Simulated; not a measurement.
# B2Np, a composed functional: a self-consistent calculation at fixed positions

Program: an electronic-structure code (development build), plane waves with its own PAW datasets. The cell matches entry 4027827 of the Crystallography Open Database, at 1.035 times its volume per atom.

## Input

Lengths are in Å, energies in eV and positions fractional. Keys for the starting density, mixing and convergence are left out.

```yaml
crystal:
  lattice:
    - [1.600738, 2.772559, 0.0]
    - [-1.600738, 2.772559, 0.0]
    - [0.0, 0.0, 4.020811]
  atoms:
    - { symbol: B, position: [0.3333, 0.3334, 0.5] }
    - { symbol: B, position: [0.6666, 0.6667, 0.5] }
    - { symbol: Np, position: [0.0, 0.0, 0.0] }
kpoints:
  mp_grid: { grid: [6, 6, 5], shift: [0.0, 0.0, 0.5] }
magnetization:
  spin_polarized: false
scf:
  occupations: { method: fermi_dirac }
  lower_state_search: "off"
hamiltonian:
  pseudopotentials: { kind: paw }
  xc: { exchange: { rpbe: 0.29, slater: 0.71 }, correlation: pbe }
basis:
  ecutwfc: 420
```

## Result

- Free energy: -14518.4054 eV per cell, -4839.4685 eV per atom (its zero depends on the PAW datasets)
- Energy extrapolated to zero smearing: -14518.3097 eV per cell
- Valence electrons: 21
- k-points at the start of the run: 39
- Spin: not polarised

Electrons near each atom are the smooth valence density's integral over a sphere (radii in Å: B 1.15, Np 1.40). The spheres may overlap, only waves up to 11 Å⁻¹ are summed, and the values aren't ionic charges.

| Atom | Electrons |
|---|---|
| B 1 | 3.05 |
| B 2 | 3.05 |
| Np 3 | 12.28 |

Long-wave Fourier components of the smooth valence density, as the integral over the cell of the density times exp(-iG·r), in electrons:

| h k l | d, Å | Re | Im |
|---|---|---|---|
| 0 0 1 | 4.021 | 5.25 | 0.00 |
| 0 1 0 | 2.773 | 4.41 | 0.00 |
| 1 0 0 | 2.773 | 4.41 | 0.00 |
| 1 1 0 | 2.773 | 4.41 | 0.00 |
| 0 1 1 | 2.283 | 4.56 | 0.00 |
| 0 1 -1 | 2.283 | 4.56 | 0.00 |
| 1 0 1 | 2.283 | 4.56 | 0.00 |
| 1 0 -1 | 2.283 | 4.56 | 0.00 |
| 1 1 1 | 2.283 | 4.56 | 0.00 |
| 1 1 -1 | 2.283 | 4.56 | 0.00 |
| 0 0 2 | 2.010 | 3.75 | 0.00 |
| 0 1 2 | 1.628 | 1.16 | 0.00 |
| 0 1 -2 | 1.628 | 1.16 | 0.00 |
| 1 0 2 | 1.628 | 1.16 | 0.00 |

This state isn't known to be the ground state.
